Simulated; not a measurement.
# ErB5, r2SCAN: a self-consistent calculation at fixed positions

Program: an electronic-structure code (development build), plane waves with its own PAW datasets. The cell is a crystal's, with a point defect. It was generated, and needn't be a real material.

## Input

Lengths are in Å, energies in eV and positions fractional. Keys for the starting density, mixing and convergence are left out.

```yaml
crystal:
  lattice:
    - [4.089103, 0.028773, -0.054956]
    - [0.028773, 4.054514, 0.005807]
    - [-0.054956, 0.005807, 4.15974]
  atoms:
    - { symbol: Er, position: [0.032034, 0.022439, 0.990304] }
    - { symbol: B, position: [0.539774, 0.496514, 0.209504] }
    - { symbol: B, position: [0.5535, 0.449438, 0.753949] }
    - { symbol: B, position: [0.24372, 0.52924, 0.508018] }
    - { symbol: B, position: [0.486705, 0.217169, 0.508349] }
    - { symbol: B, position: [0.479953, 0.870764, 0.485404] }
kpoints:
  mp_grid: { grid: [5, 5, 4], shift: [0.0, 0.5, 0.0] }
magnetization:
  spin_polarized: false
scf:
  occupations: { method: fermi_dirac }
  lower_state_search: standard
hamiltonian:
  pseudopotentials: { kind: paw }
  xc: r2scan
basis:
  ecutwfc: 500
```

## Result

- Free energy: -12877.3702 eV per cell, -2146.2284 eV per atom (its zero depends on the PAW datasets)
- Energy extrapolated to zero smearing: -12877.1871 eV per cell
- Valence electrons: 37
- k-points at the start of the run: 51
- Spin: not polarised

Electrons near each atom are the smooth valence density's integral over a sphere (radii in Å: Er 1.40, B 1.15). The spheres may overlap, only waves up to 11 Å⁻¹ are summed, and the values aren't ionic charges.

| Atom | Electrons |
|---|---|
| Er 1 | 19.88 |
| B 2 | 3.03 |
| B 3 | 3.47 |
| B 4 | 3.45 |
| B 5 | 4.32 |
| B 6 | 3.45 |

Long-wave Fourier components of the smooth valence density, as its integral over the cell times exp(-iG·r), in electrons:

| h k l | d, Å | Re | Im |
|---|---|---|---|
| 0 0 1 | 4.159 | 11.6 | 1.17 |
| 1 0 0 | 4.088 | 8.97 | -4.69 |
| 0 1 0 | 4.054 | 12.9 | -3.28 |
| 1 0 -1 | 2.955 | 16.4 | -1.92 |
| 0 1 1 | 2.908 | 14.4 | -1.12 |
| 1 1 0 | 2.899 | 15.0 | -3.39 |
| 0 1 -1 | 2.898 | 12.9 | -2.51 |
| 1 0 1 | 2.877 | 16.3 | -0.24 |
| 1 -1 0 | 2.858 | 14.7 | -1.37 |
| 1 1 -1 | 2.397 | 12.6 | -6.25 |
| 1 -1 -1 | 2.379 | 13.0 | -1.82 |
| 1 1 1 | 2.360 | 12.2 | -4.34 |
| 1 -1 1 | 2.333 | 13.7 | -0.44 |
| 0 0 2 | 2.079 | 11.5 | 0.97 |

This state isn't known to be the ground state.
